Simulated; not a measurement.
# In2Ge4Pr4, PBE: a self-consistent calculation at fixed positions

Program: an electronic-structure code (development build), plane waves with its own PAW datasets. The cell is strained, with displaced atoms. It was generated, and needn't be a real material.

## Input

Lengths are in Å, energies in eV and positions fractional. Keys for the starting density, mixing and convergence are left out.

```yaml
crystal:
  lattice:
    - [7.554017, -0.020013, 0.01534]
    - [-0.020013, 7.561762, -0.024175]
    - [0.008853, -0.013952, 4.406689]
  atoms:
    - { symbol: In, position: [0.00588, 0.999918, 0.027133] }
    - { symbol: In, position: [0.491339, 0.499103, 0.949752] }
    - { symbol: Ge, position: [0.356813, 0.893483, 0.954492] }
    - { symbol: Ge, position: [0.102746, 0.392811, 0.932424] }
    - { symbol: Ge, position: [0.646251, 0.111827, 0.014509] }
    - { symbol: Ge, position: [0.876996, 0.65743, 0.991062] }
    - { symbol: Pr, position: [0.170792, 0.646354, 0.531775] }
    - { symbol: Pr, position: [0.313055, 0.149354, 0.504002] }
    - { symbol: Pr, position: [0.816641, 0.351483, 0.469652] }
    - { symbol: Pr, position: [0.696171, 0.808976, 0.530811] }
kpoints:
  mp_grid: { grid: [3, 3, 4], shift: [0.5, 0.5, 0.5] }
magnetization:
  spin_polarized: false
scf:
  occupations: { method: fermi_dirac }
  lower_state_search: "off"
hamiltonian:
  pseudopotentials: { kind: paw }
  xc: pbe
basis:
  ecutwfc: 420
```

## Result

- Free energy: -56117.2791 eV per cell, -5611.7279 eV per atom (its zero depends on the PAW datasets)
- Energy extrapolated to zero smearing: -56116.3989 eV per cell
- Valence electrons: 134
- k-points at the start of the run: 18
- Spin: not polarised

Electrons near each atom are the smooth valence density's integral over a sphere (radii in Å: In 1.40, Ge 1.40, Pr 1.40). The spheres may overlap, only waves up to 11 Å⁻¹ are summed, and the values aren't ionic charges.

| Atom | Electrons |
|---|---|
| In 1 | 11.50 |
| In 2 | 11.45 |
| Ge 3 | 13.01 |
| Ge 4 | 13.08 |
| Ge 5 | 12.89 |
| Ge 6 | 13.14 |
| Pr 7 | 10.51 |
| Pr 8 | 10.43 |
| Pr 9 | 10.44 |
| Pr 10 | 10.49 |

Long-wave Fourier components of the smooth valence density, as its integral over the cell times exp(-iG·r), in electrons:

| h k l | d, Å | Re | Im |
|---|---|---|---|
| 0 1 0 | 7.562 | 0.05 | 3.71 |
| 1 0 0 | 7.554 | 5.63 | 0.97 |
| 1 -1 0 | 5.358 | -9.93 | -2.83 |
| 1 1 0 | 5.330 | -12.6 | 0.99 |
| 0 0 1 | 4.407 | 30.3 | 11.0 |
| 0 1 -1 | 3.818 | 8.60 | 7.61 |
| 1 0 1 | 3.813 | 8.80 | -1.05 |
| 1 0 -1 | 3.800 | -5.25 | 3.00 |
| 0 1 1 | 3.797 | 1.01 | -4.42 |
| 0 2 0 | 3.781 | 8.77 | -1.57 |
| 2 0 0 | 3.777 | -4.01 | 0.76 |
| 1 -1 1 | 3.416 | -3.59 | 0.14 |
| 1 1 -1 | 3.399 | 2.80 | 8.82 |
| 1 1 1 | 3.393 | 5.49 | -1.73 |

This state isn't known to be the ground state.
